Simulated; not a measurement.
# Au2Yb2, PBE: a self-consistent calculation at fixed positions

Program: an electronic-structure code (development build), plane waves with its own PAW datasets. The cell matches entry 2310080 of the Crystallography Open Database, at 1.023 times its volume per atom.

## Input

Lengths are in Å, energies in eV and positions fractional. Keys for the starting density, mixing and convergence are left out.

```yaml
crystal:
  lattice:
    - [3.59070572, 0.0, 3.59070572]
    - [0.0, 3.59070572, 0.0]
    - [3.59070572, 0.0, -3.59070572]
  atoms:
    - { symbol: Au, position: [0.0, 0.0, 0.0] }
    - { symbol: Au, position: [0.5, 0.0, 0.5] }
    - { symbol: Yb, position: [0.0, 0.5, 0.5] }
    - { symbol: Yb, position: [0.5, 0.5, 0.0] }
kpoints:
  mp_grid: { grid: [4, 5, 4], shift: [0.5, 0.0, 0.5] }
magnetization:
  spin_polarized: false
scf:
  occupations: { method: gaussian, width: 0.0439 }
hamiltonian:
  pseudopotentials: { kind: paw }
  xc: pbe
basis:
  ecutwfc: 420
```

## Result

- Free energy: -53891.9908 eV per cell, -13472.9977 eV per atom (its zero depends on the PAW datasets)
- Energy extrapolated to zero smearing: -53891.9898 eV per cell
- Valence electrons: 86
- k-points at the start of the run: 9
- Spin: not polarised

Electrons near each atom are the smooth valence density's integral over a sphere (radii in Å: Au 1.40, Yb 1.40). The spheres may overlap, only waves up to 11 Å⁻¹ are summed, and the values aren't ionic charges.

| Atom | Electrons |
|---|---|
| Au 1 | 17.87 |
| Au 2 | 17.87 |
| Yb 3 | 22.05 |
| Yb 4 | 22.05 |

Long-wave Fourier components of the smooth valence density, as its integral over the cell times exp(-iG·r), in electrons:

| h k l | d, Å | Re | Im |
|---|---|---|---|
| 0 1 0 | 3.591 | -9.17 | 0.00 |
| 1 0 1 | 3.591 | -9.17 | 0.00 |
| 1 0 -1 | 3.591 | -9.17 | 0.00 |
| 0 0 2 | 2.539 | 49.2 | 0.00 |
| 1 1 1 | 2.539 | 49.2 | 0.00 |
| 1 1 -1 | 2.539 | 49.2 | 0.00 |
| 1 -1 1 | 2.539 | 49.2 | 0.00 |
| 1 -1 -1 | 2.539 | 49.2 | 0.00 |
| 2 0 0 | 2.539 | 49.2 | 0.00 |
| 0 1 2 | 2.073 | -10.1 | 0.00 |
| 0 1 -2 | 2.073 | -10.1 | 0.00 |
| 2 1 0 | 2.073 | -10.1 | 0.00 |
| 2 -1 0 | 2.073 | -10.1 | 0.00 |
| 0 2 0 | 1.795 | 32.5 | 0.00 |

This state isn't known to be the ground state.
